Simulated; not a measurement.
# YNi, a composed functional: a self-consistent calculation at fixed positions

Program: an electronic-structure code (development build), plane waves with its own PAW datasets. The cell is a known structure type with other elements put in, at an estimated volume. It was generated, and needn't be a real material.

## Input

Lengths are in Å, energies in eV and positions fractional. Keys for the starting density, mixing and convergence are left out.

```yaml
crystal:
  lattice:
    - [3.34771607, 0.0, 0.0]
    - [0.0, 3.34771607, 0.0]
    - [0.0, 0.0, 3.34771607]
  atoms:
    - { symbol: "Y", position: [0.5, 0.5, 0.5] }
    - { symbol: Ni, position: [0.0, 0.0, 0.0], spin: 2.0 }
kpoints:
  mp_grid: { grid: [5, 5, 5], shift: [0, 0, 0] }
magnetization:
  spin_polarized: true
scf:
  occupations: { method: gaussian, width: 0.0118 }
hamiltonian:
  pseudopotentials: { kind: paw }
  xc:
    exchange: pbe
    correlation: pbe
    exx: { coeff: 0.184, omega: 0.209 }
basis:
  ecutwfc: 420
```

## Result

- Free energy: -9689.2538 eV per cell, -4844.6269 eV per atom (its zero depends on the PAW datasets)
- Energy extrapolated to zero smearing: -9689.2537 eV per cell
- Valence electrons: 29
- k-points at the start of the run: 10
- Spin: collinear
- Total spin moment of the cell: about 0.7 μB

Electrons near each atom are the smooth valence density's integral over a sphere (radii in Å: Y 1.40, Ni 1.38). The spheres may overlap, only waves up to 11 Å⁻¹ are summed, and the values aren't ionic charges. The spin moments are the program's own, from other spheres that don't overlap.

| Atom | Electrons | Spin moment, μB |
|---|---|---|
| Y 1 | 8.97 | 0.05 |
| Ni 2 | 17.59 | 0.65 |

Long-wave Fourier components of the smooth valence density, as the integral over the cell of the density times exp(-iG·r), in electrons:

| h k l | d, Å | Re | Im |
|---|---|---|---|
| 0 0 1 | 3.348 | 8.49 | 0.00 |
| 0 1 0 | 3.348 | 8.49 | 0.00 |
| 1 0 0 | 3.348 | 8.49 | 0.00 |
| 0 1 1 | 2.367 | 15.7 | 0.00 |
| 0 1 -1 | 2.367 | 15.7 | 0.00 |
| 1 0 1 | 2.367 | 15.7 | 0.00 |
| 1 0 -1 | 2.367 | 15.7 | 0.00 |
| 1 1 0 | 2.367 | 15.7 | 0.00 |
| 1 -1 0 | 2.367 | 15.7 | 0.00 |
| 1 1 1 | 1.933 | 7.42 | 0.00 |
| 1 1 -1 | 1.933 | 7.42 | 0.00 |
| 1 -1 1 | 1.933 | 7.42 | 0.00 |
| 1 -1 -1 | 1.933 | 7.42 | 0.00 |
| 0 0 2 | 1.674 | 10.7 | 0.00 |

This state isn't known to be the ground state.
